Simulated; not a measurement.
# Nd2TlSe6, r2SCAN: a self-consistent calculation at fixed positions

Program: an electronic-structure code (development build), plane waves with its own PAW datasets. The cell is a known structure type with other elements put in, at an estimated volume. It was generated, and needn't be a real material.

## Input

Lengths are in Å, energies in eV and positions fractional. Keys for the starting density, mixing and convergence are left out.

```yaml
crystal:
  lattice:
    - [0.0, 5.65486, 0.0]
    - [4.113227, 0.0, 0.0]
    - [2.056614, 2.82743, -11.02272]
  atoms:
    - { symbol: Nd, position: [0.32106, 0.82106, 0.35788] }
    - { symbol: Nd, position: [0.67894, 0.17894, 0.64212] }
    - { symbol: Tl, position: [0.0, 0.0, 0.0] }
    - { symbol: Se, position: [0.22596, 0.22596, 0.54808] }
    - { symbol: Se, position: [0.77404, 0.77404, 0.45192] }
    - { symbol: Se, position: [0.63949, 0.39599, 0.20802] }
    - { symbol: Se, position: [0.15249, 0.39599, 0.20802] }
    - { symbol: Se, position: [0.36051, 0.60401, 0.79198] }
    - { symbol: Se, position: [0.84751, 0.60401, 0.79198] }
kpoints:
  mp_grid: { grid: [4, 5, 2], shift: [0.5, 0.0, 0.5] }
magnetization:
  spin_polarized: false
scf:
  occupations: { method: fermi_dirac }
  lower_state_search: standard
hamiltonian:
  pseudopotentials: { kind: paw }
  xc: r2scan
basis:
  ecutwfc: 500
```

## Result

- Free energy: -59023.3859 eV per cell, -6558.1540 eV per atom (its zero depends on the PAW datasets)
- Energy extrapolated to zero smearing: -59023.0305 eV per cell
- Valence electrons: 137
- k-points at the start of the run: 20
- Spin: not polarised

Electrons near each atom are the smooth valence density's integral over a sphere (radii in Å: Nd 1.40, Tl 1.40, Se 1.40). The spheres may overlap, only waves up to 11 Å⁻¹ are summed, and the values aren't ionic charges.

| Atom | Electrons |
|---|---|
| Nd 1 | 11.44 |
| Nd 2 | 11.44 |
| Tl 3 | 11.11 |
| Se 4 | 15.05 |
| Se 5 | 15.05 |
| Se 6 | 14.89 |
| Se 7 | 14.89 |
| Se 8 | 14.89 |
| Se 9 | 14.89 |

Long-wave Fourier components of the smooth valence density, as its integral over the cell times exp(-iG·r), in electrons:

| h k l | d, Å | Re | Im |
|---|---|---|---|
| 0 0 1 | 11.023 | -17.5 | 0.00 |
| 0 0 2 | 5.511 | -19.4 | 0.00 |
| 1 0 0 | 5.478 | 3.61 | 0.00 |
| 1 0 1 | 5.478 | 3.61 | 0.00 |
| 1 0 2 | 4.481 | 17.0 | 0.00 |
| 1 0 -1 | 4.481 | 17.0 | 0.00 |
| 0 1 0 | 4.043 | -20.1 | 0.00 |
| 0 1 1 | 4.043 | -20.1 | 0.00 |
| 0 0 3 | 3.674 | -26.9 | 0.00 |
| 0 1 2 | 3.589 | 0.47 | 0.00 |
| 0 1 -1 | 3.589 | 0.47 | 0.00 |
| 1 0 3 | 3.477 | 14.2 | 0.00 |
| 1 0 -2 | 3.477 | 14.2 | 0.00 |
| 1 1 1 | 3.326 | 18.3 | 0.00 |

This state isn't known to be the ground state.
